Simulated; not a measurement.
# BrB, r2SCANh: a self-consistent calculation at fixed positions

Program: an electronic-structure code (development build), plane waves with its own PAW datasets. The cell is a known structure type with other elements put in, at an estimated volume. It was generated, and needn't be a real material.

## Input

Lengths are in Å, energies in eV and positions fractional. Keys for the starting density, mixing and convergence are left out.

```yaml
crystal:
  lattice:
    - [0.0, 2.58871, 2.58871]
    - [2.58871, 0.0, 2.58871]
    - [2.58871, 2.58871, 0.0]
  atoms:
    - { symbol: Br, position: [0.0, 0.0, 0.0] }
    - { symbol: B, position: [0.5, 0.5, 0.5] }
kpoints:
  mp_grid: { grid: [4, 4, 4], shift: [0, 0, 0] }
magnetization:
  spin_polarized: false
scf:
  occupations: { method: fermi_dirac }
hamiltonian:
  pseudopotentials: { kind: paw }
  xc: r2scanh
basis:
  ecutwfc: 500
```

## Result

The hybrid ran on the mesh above. Its free energy and density were then corrected to a 6×6×6 mesh, by adding the change that an r2SCAN run showed between the two meshes.

- Free energy: -2945.8352 eV per cell, -1472.9176 eV per atom (its zero depends on the PAW datasets)
- Valence electrons: 10
- k-points at the start of the run: 8
- Spin: not polarised

Electrons near each atom are the smooth valence density's integral over a sphere (radii in Å: Br 1.40, B 1.15). The spheres may overlap, only waves up to 11 Å⁻¹ are summed, and the values aren't ionic charges.

| Atom | Electrons |
|---|---|
| Br 1 | 6.08 |
| B 2 | 2.09 |

Long-wave Fourier components of the smooth valence density, as its integral over the cell times exp(-iG·r), in electrons:

| h k l | d, Å | Re | Im |
|---|---|---|---|
| 0 0 1 | 2.989 | 1.61 | 0.00 |
| 0 1 0 | 2.989 | 1.61 | 0.00 |
| 1 0 0 | 2.989 | 1.61 | 0.00 |
| 1 1 1 | 2.989 | 1.61 | 0.00 |
| 0 1 1 | 2.589 | 2.91 | 0.00 |
| 1 0 1 | 2.589 | 2.91 | 0.00 |
| 1 1 0 | 2.589 | 2.91 | 0.00 |
| 0 1 -1 | 1.831 | 0.64 | 0.00 |
| 1 0 -1 | 1.831 | 0.64 | 0.00 |
| 1 1 2 | 1.831 | 0.64 | 0.00 |
| 1 2 1 | 1.831 | 0.64 | 0.00 |
| 1 -1 0 | 1.831 | 0.64 | 0.00 |
| 2 1 1 | 1.831 | 0.64 | 0.00 |
| 0 1 2 | 1.561 | -0.12 | 0.00 |

This state isn't known to be the ground state.
